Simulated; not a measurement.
# Hg6Si2O7, PBE: a self-consistent calculation at fixed positions

Program: an electronic-structure code (development build), plane waves with its own PAW datasets. The cell is strained, with displaced atoms. It was generated, and needn't be a real material.

## Input

Lengths are in Å, energies in eV and positions fractional. Keys for the starting density, mixing and convergence are left out.

```yaml
crystal:
  lattice:
    - [5.903413, 3.914207, 0.215594]
    - [5.996025, -4.055997, -0.139115]
    - [2.209116, -0.28386, -5.465145]
  atoms:
    - { symbol: Hg, position: [0.133628, 0.083829, 0.986533] }
    - { symbol: Hg, position: [0.884735, 0.868321, 0.065414] }
    - { symbol: Hg, position: [0.342758, 0.89595, 0.425952] }
    - { symbol: Hg, position: [0.104224, 0.656975, 0.56712] }
    - { symbol: Hg, position: [0.636529, 0.145667, 0.558222] }
    - { symbol: Hg, position: [0.868259, 0.361487, 0.416316] }
    - { symbol: Si, position: [0.672617, 0.633379, 0.871344] }
    - { symbol: Si, position: [0.35423, 0.362233, 0.086419] }
    - { symbol: O, position: [0.311793, 0.307796, 0.847074] }
    - { symbol: O, position: [0.700143, 0.725099, 0.101623] }
    - { symbol: O, position: [0.479042, 0.138877, 0.270379] }
    - { symbol: O, position: [0.865665, 0.52916, 0.717018] }
    - { symbol: O, position: [0.523454, 0.879153, 0.731321] }
    - { symbol: O, position: [0.124279, 0.504832, 0.287762] }
    - { symbol: O, position: [0.479852, 0.515237, 0.994617] }
kpoints:
  mp_grid: { grid: [3, 3, 4], shift: [0.5, 0.5, 0.0] }
magnetization:
  spin_polarized: false
scf:
  occupations: { method: fermi_dirac }
  lower_state_search: "off"
hamiltonian:
  pseudopotentials: { kind: paw }
  xc: pbe
basis:
  ecutwfc: 420
```

## Result

- Free energy: -88122.8785 eV per cell, -5874.8586 eV per atom (its zero depends on the PAW datasets)
- Energy extrapolated to zero smearing: -88122.8783 eV per cell
- Valence electrons: 170
- k-points at the start of the run: 19
- Spin: not polarised

Electrons near each atom are the smooth valence density's integral over a sphere (radii in Å: Hg 1.40, Si 1.40, O 0.95). The spheres may overlap, only waves up to 11 Å⁻¹ are summed, and the values aren't ionic charges.

| Atom | Electrons |
|---|---|
| Hg 1 | 18.55 |
| Hg 2 | 18.82 |
| Hg 3 | 18.59 |
| Hg 4 | 18.64 |
| Hg 5 | 18.64 |
| Hg 6 | 18.60 |
| Si 7 | 6.32 |
| Si 8 | 6.30 |
| O 9 | 5.68 |
| O 10 | 5.77 |
| O 11 | 5.78 |
| O 12 | 5.88 |
| O 13 | 5.72 |
| O 14 | 5.61 |
| O 15 | 5.95 |

Long-wave Fourier components of the smooth valence density, as the integral over the cell of the density times exp(-iG·r), in electrons:

| h k l | d, Å | Re | Im |
|---|---|---|---|
| 1 0 0 | 6.489 | 13.9 | -0.61 |
| 0 1 0 | 6.415 | 15.4 | 3.67 |
| 1 1 0 | 5.530 | -9.56 | 2.89 |
| 0 0 1 | 5.462 | -15.6 | -6.50 |
| 0 1 1 | 4.915 | 12.2 | 0.96 |
| 1 1 1 | 4.890 | -10.5 | -3.11 |
| 1 0 1 | 4.505 | 9.10 | -7.35 |
| 1 -1 0 | 3.971 | -23.1 | -15.8 |
| 1 0 -1 | 3.915 | 7.05 | 2.54 |
| 0 1 -1 | 3.670 | 11.7 | 9.68 |
| 1 2 1 | 3.472 | -8.24 | 4.27 |
| 1 -1 -1 | 3.362 | 87.7 | 4.19 |
| 2 1 0 | 3.360 | -6.86 | -1.43 |
| 2 1 1 | 3.338 | -8.10 | -2.74 |

This state isn't known to be the ground state.
